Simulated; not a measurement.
# ZrSb2Cl6, r2SCAN with spin-orbit coupling: a self-consistent calculation at fixed positions

Program: an electronic-structure code (development build), plane waves with its own PAW datasets. The cell is a known structure type with other elements put in, then strained and with its atoms displaced. It was generated, and needn't be a real material.

## Input

Lengths are in Å, energies in eV and positions fractional. Keys for the starting density, mixing and convergence are left out.

```yaml
crystal:
  lattice:
    - [6.741132, 0.175875, -0.094458]
    - [-3.218247, 5.772839, -0.025111]
    - [-0.084593, -0.074807, 5.839044]
  atoms:
    - { symbol: Zr, position: [0.984565, 0.995758, 0.016171] }
    - { symbol: Sb, position: [0.293536, 0.636137, 0.489561] }
    - { symbol: Sb, position: [0.730506, 0.359901, 0.516311] }
    - { symbol: Cl, position: [0.305899, 0.96104, 0.232694] }
    - { symbol: Cl, position: [0.992621, 0.350418, 0.256044] }
    - { symbol: Cl, position: [0.600035, 0.648392, 0.278594] }
    - { symbol: Cl, position: [0.990332, 0.629557, 0.730361] }
    - { symbol: Cl, position: [0.659913, 0.98437, 0.729293] }
    - { symbol: Cl, position: [0.387988, 0.409642, 0.76488] }
kpoints:
  mp_grid: { grid: [3, 3, 3], shift: [0.5, 0.0, 0.0] }
magnetization:
  noncollinear: true
  spin_orbit: true
scf:
  occupations: { method: fermi_dirac }
hamiltonian:
  pseudopotentials: { kind: paw_fr }
  xc: r2scan
basis:
  ecutwfc: 500
```

## Result

- Free energy: -23667.4819 eV per cell, -2629.7202 eV per atom (its zero depends on the PAW datasets)
- Energy extrapolated to zero smearing: -23667.3398 eV per cell
- Valence electrons: 84
- k-points at the start of the run: 14
- Spin: spinor wavefunctions, with every site's spin moment under 0.01 μB

Electrons near each atom are the smooth valence density's integral over a sphere (radii in Å: Zr 1.40, Sb 1.40, Cl 1.28). The spheres may overlap, only waves up to 11 Å⁻¹ are summed, and the values aren't ionic charges.

| Atom | Electrons |
|---|---|
| Zr 1 | 9.86 |
| Sb 2 | 13.21 |
| Sb 3 | 13.28 |
| Cl 4 | 6.27 |
| Cl 5 | 6.41 |
| Cl 6 | 6.30 |
| Cl 7 | 6.47 |
| Cl 8 | 6.26 |
| Cl 9 | 6.25 |

Long-wave Fourier components of the smooth valence density, as its integral over the cell times exp(-iG·r), in electrons:

| h k l | d, Å | Re | Im |
|---|---|---|---|
| 1 0 0 | 5.971 | 1.68 | 1.04 |
| 0 1 0 | 5.854 | -11.0 | 3.07 |
| 0 0 1 | 5.836 | -17.1 | -0.50 |
| 1 -1 0 | 5.710 | -7.89 | 4.95 |
| 1 0 -1 | 4.252 | 16.5 | 0.13 |
| 0 1 -1 | 4.184 | 21.3 | 1.83 |
| 1 -1 -1 | 4.106 | 19.9 | -1.00 |
| 1 0 1 | 4.099 | 7.29 | -2.97 |
| 0 1 1 | 4.084 | 23.4 | -3.36 |
| 1 -1 1 | 4.058 | 22.3 | -1.89 |
| 1 1 0 | 3.454 | 16.9 | -1.91 |
| 2 -1 0 | 3.366 | 7.43 | -3.74 |
| 1 -2 0 | 3.303 | 14.6 | -2.52 |
| 1 1 -1 | 3.020 | 8.81 | 3.45 |

A later search on this cell and these settings reached a state 63 meV per atom lower, so the state above isn't the ground state.
